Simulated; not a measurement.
# Li2S4H8, LDA: a self-consistent calculation at fixed positions

Program: an electronic-structure code (development build), plane waves with its own PAW datasets. The cell is a known structure type with other elements put in, at an estimated volume. It was generated, and needn't be a real material.

## Input

Lengths are in Å, energies in eV and positions fractional. Keys for the starting density, mixing and convergence are left out.

```yaml
crystal:
  lattice:
    - [0.0, 5.617269, 0.0]
    - [5.617269, 0.0, 0.0]
    - [2.808634, 2.808634, -5.621391]
  atoms:
    - { symbol: Li, position: [0.0, 0.0, 0.0] }
    - { symbol: Li, position: [0.75, 0.25, 0.5] }
    - { symbol: S, position: [0.24, 0.24, 0.52] }
    - { symbol: S, position: [0.99, 0.49, 0.02] }
    - { symbol: S, position: [0.51, 0.01, 0.98] }
    - { symbol: S, position: [0.76, 0.76, 0.48] }
    - { symbol: H, position: [0.86, 0.7, 0.6] }
    - { symbol: H, position: [0.45, 0.79, 0.1] }
    - { symbol: H, position: [0.54, 0.7, 0.6] }
    - { symbol: H, position: [0.45, 0.11, 0.1] }
    - { symbol: H, position: [0.89, 0.55, 0.9] }
    - { symbol: H, position: [0.3, 0.14, 0.4] }
    - { symbol: H, position: [0.21, 0.55, 0.9] }
    - { symbol: H, position: [0.3, 0.46, 0.4] }
kpoints:
  mp_grid: { grid: [4, 4, 3], shift: [0.0, 0.0, 0.0] }
magnetization:
  spin_polarized: false
scf:
  occupations: { method: fermi_dirac, width: 0.0107 }
  lower_state_search: "off"
hamiltonian:
  pseudopotentials: { kind: paw }
  xc: lda
basis:
  ecutwfc: 420
```

## Result

- Free energy: -3996.5593 eV per cell, -285.4685 eV per atom (its zero depends on the PAW datasets)
- Energy extrapolated to zero smearing: -3996.5577 eV per cell
- Valence electrons: 38
- k-points at the start of the run: 17
- Spin: not polarised

Electrons near each atom are the smooth valence density's integral over a sphere (radii in Å: Li 1.40, S 1.32, H 0.66). The spheres may overlap, only waves up to 11 Å⁻¹ are summed, and the values aren't ionic charges.

| Atom | Electrons |
|---|---|
| Li 1 | 2.50 |
| Li 2 | 2.50 |
| S 3 | 6.09 |
| S 4 | 6.09 |
| S 5 | 6.09 |
| S 6 | 6.09 |
| H 7 | 1.01 |
| H 8 | 1.01 |
| H 9 | 1.01 |
| H 10 | 1.01 |
| H 11 | 1.01 |
| H 12 | 1.01 |
| H 13 | 1.01 |
| H 14 | 1.01 |

Long-wave Fourier components of the smooth valence density, as its integral over the cell times exp(-iG·r), in electrons:

| h k l | d, Å | Re | Im |
|---|---|---|---|
| 0 1 1 | 5.025 | 1.44 | 1.44 |
| 1 0 1 | 5.025 | 1.44 | -1.44 |
| 0 1 0 | 5.025 | 1.44 | -1.44 |
| 1 0 0 | 5.025 | 1.44 | 1.44 |
| 1 1 2 | 3.244 | -10.3 | 0.00 |
| 1 1 0 | 3.244 | -10.3 | 0.00 |
| 1 -1 1 | 3.244 | -10.3 | 0.00 |
| 1 -1 -1 | 3.244 | -10.3 | 0.00 |
| 0 1 2 | 3.118 | 2.10 | -2.10 |
| 0 1 -1 | 3.118 | 2.10 | 2.10 |
| 1 0 2 | 3.118 | 2.10 | 2.10 |
| 1 0 -1 | 3.118 | 2.10 | -2.10 |
| 0 0 2 | 2.811 | 14.0 | 0.00 |
| 0 2 1 | 2.809 | 14.2 | 0.00 |

This state isn't known to be the ground state.
